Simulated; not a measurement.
# FeAlF5, PBE with spin-orbit coupling: a self-consistent calculation at fixed positions

Program: an electronic-structure code (development build), plane waves with its own PAW datasets. The cell is strained, with displaced atoms. It was generated, and needn't be a real material.

## Input

Lengths are in Å, energies in eV and positions fractional. Keys for the starting density, mixing and convergence are left out.

```yaml
crystal:
  lattice:
    - [-0.071871, 0.174197, 3.375142]
    - [3.684191, -3.020159, 1.460655]
    - [3.831048, 3.109965, -1.610742]
  atoms:
    - { symbol: Fe, position: [0.028666, 0.999163, 0.991286], spin: 4, spin_axis: [-0.20838, -0.90934, -0.36011] }
    - { symbol: Al, position: [0.969869, 0.507124, 0.505071] }
    - { symbol: F, position: [0.996372, 0.75612, 0.737575] }
    - { symbol: F, position: [0.015917, 0.27548, 0.256724] }
    - { symbol: F, position: [0.510414, 0.483875, 0.501164] }
    - { symbol: F, position: [0.698054, 0.810407, 0.203689] }
    - { symbol: F, position: [0.303191, 0.185562, 0.783924] }
kpoints:
  mp_grid: { grid: [6, 4, 4], shift: [0.5, 0.0, 0.5] }
magnetization:
  noncollinear: true
  spin_orbit: true
scf:
  occupations: { method: fermi_dirac }
hamiltonian:
  pseudopotentials: { kind: paw_fr }
  xc: pbe
basis:
  ecutwfc: 420
```

## Result

- Free energy: -9064.8558 eV per cell, -1294.9794 eV per atom (its zero depends on the PAW datasets)
- Energy extrapolated to zero smearing: -9064.8359 eV per cell
- Valence electrons: 54
- k-points at the start of the run: 96
- Spin: spinor wavefunctions
- Total spin moment of the cell: about (-4.0, -0.4, 0.1) μB

Electrons near each atom are the smooth valence density's integral over a sphere (radii in Å: Fe 1.40, Al 1.40, F 0.96). The spheres may overlap, only waves up to 11 Å⁻¹ are summed, and the values aren't ionic charges. The spin moments are the program's own, under a smooth weight round each atom that overlaps its neighbours', so an atom can show some of a neighbour's spin and they needn't add up to the total.

| Atom | Electrons | Spin moment (x, y, z), μB |
|---|---|---|
| Fe 1 | 15.66 | -3.45, -0.33, 0.12 |
| Al 2 | 5.15 | -0.03, 0.00, 0.00 |
| F 3 | 6.81 | -0.30, -0.03, 0.01 |
| F 4 | 6.78 | -0.18, -0.02, 0.01 |
| F 5 | 6.91 | -0.01, 0.00, 0.00 |
| F 6 | 6.77 | -0.23, -0.02, 0.01 |
| F 7 | 6.79 | -0.28, -0.03, 0.01 |

Long-wave Fourier components of the smooth valence density, as its integral over the cell times exp(-iG·r), in electrons:

| h k l | d, Å | Re | Im |
|---|---|---|---|
| 0 0 1 | 4.882 | 8.24 | 0.90 |
| 0 1 0 | 4.754 | 9.96 | -0.42 |
| 0 1 1 | 3.754 | 19.2 | 2.87 |
| 0 1 -1 | 3.139 | 19.7 | -1.05 |
| 1 0 -1 | 3.118 | 5.23 | -2.65 |
| 1 0 0 | 3.095 | 13.7 | -1.99 |
| 1 1 0 | 3.019 | 3.96 | -1.80 |
| 1 1 -1 | 2.846 | 12.9 | -4.19 |
| 0 0 2 | 2.441 | -3.10 | 0.02 |
| 1 -1 -1 | 2.420 | -8.86 | -1.75 |
| 0 2 0 | 2.377 | -1.36 | 2.72 |
| 1 1 1 | 2.358 | -5.82 | -0.23 |
| 0 1 2 | 2.347 | 7.76 | 0.73 |
| 1 0 -2 | 2.323 | -6.14 | -1.68 |

This state isn't known to be the ground state.
